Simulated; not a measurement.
# Mg3Tm3Ga3, PBE: a self-consistent calculation at fixed positions

Program: an electronic-structure code (development build), plane waves with its own PAW datasets. The cell matches entry 7222783 of the Crystallography Open Database, at 1.005 times its volume per atom.

## Input

Lengths are in Å, energies in eV and positions fractional. Keys for the starting density, mixing and convergence are left out.

```yaml
crystal:
  lattice:
    - [3.598285, 6.23241, 0.0]
    - [-3.598285, 6.23241, 0.0]
    - [0.0, 0.0, 4.386052]
  atoms:
    - { symbol: Mg, position: [0.2433, 0.7567, 0.5] }
    - { symbol: Mg, position: [0.7567, 0.0, 0.5] }
    - { symbol: Mg, position: [0.0, 0.2433, 0.5] }
    - { symbol: Tm, position: [0.57157, 0.42843, 0.0] }
    - { symbol: Tm, position: [0.42843, 0.0, 0.0] }
    - { symbol: Tm, position: [0.0, 0.57157, 0.0] }
    - { symbol: Ga, position: [0.6667, 0.6666, 0.5] }
    - { symbol: Ga, position: [0.3333, 0.3334, 0.5] }
    - { symbol: Ga, position: [0.0, 0.0, 0.0] }
kpoints:
  mp_grid: { grid: [3, 3, 4], shift: [0.0, 0.0, 0.0] }
magnetization:
  spin_polarized: false
scf:
  occupations: { method: fermi_dirac }
  lower_state_search: "off"
hamiltonian:
  pseudopotentials: { kind: paw }
  xc: pbe
basis:
  ecutwfc: 420
```

## Result

- Free energy: -55858.3860 eV per cell, -6206.4873 eV per atom (its zero depends on the PAW datasets)
- Energy extrapolated to zero smearing: -55857.7852 eV per cell
- Valence electrons: 138
- k-points at the start of the run: 12
- Spin: not polarised

Electrons near each atom are the smooth valence density's integral over a sphere (radii in Å: Mg 1.40, Tm 1.40, Ga 1.40). The spheres may overlap, only waves up to 11 Å⁻¹ are summed, and the values aren't ionic charges.

| Atom | Electrons |
|---|---|
| Mg 1 | 9.03 |
| Mg 2 | 9.03 |
| Mg 3 | 9.03 |
| Tm 4 | 20.88 |
| Tm 5 | 20.88 |
| Tm 6 | 20.88 |
| Ga 7 | 12.14 |
| Ga 8 | 12.14 |
| Ga 9 | 12.15 |

Long-wave Fourier components of the smooth valence density, as its integral over the cell times exp(-iG·r), in electrons:

| h k l | d, Å | Re | Im |
|---|---|---|---|
| 0 1 0 | 6.232 | -6.80 | 0.00 |
| 1 0 0 | 6.232 | -6.79 | 0.00 |
| 1 1 0 | 6.232 | -6.79 | 0.00 |
| 0 0 1 | 4.386 | 20.7 | 0.00 |
| 1 -1 0 | 3.598 | 2.70 | -13.9 |
| 1 2 0 | 3.598 | 2.70 | -13.9 |
| 2 1 0 | 3.598 | 2.70 | 13.9 |
| 0 1 1 | 3.587 | -2.16 | 0.00 |
| 0 1 -1 | 3.587 | -2.16 | 0.00 |
| 1 0 1 | 3.587 | -2.17 | 0.00 |
| 1 0 -1 | 3.587 | -2.17 | 0.00 |
| 1 1 1 | 3.587 | -2.17 | 0.00 |
| 1 1 -1 | 3.587 | -2.17 | 0.00 |
| 0 2 0 | 3.116 | 28.9 | 0.00 |

This state isn't known to be the ground state.
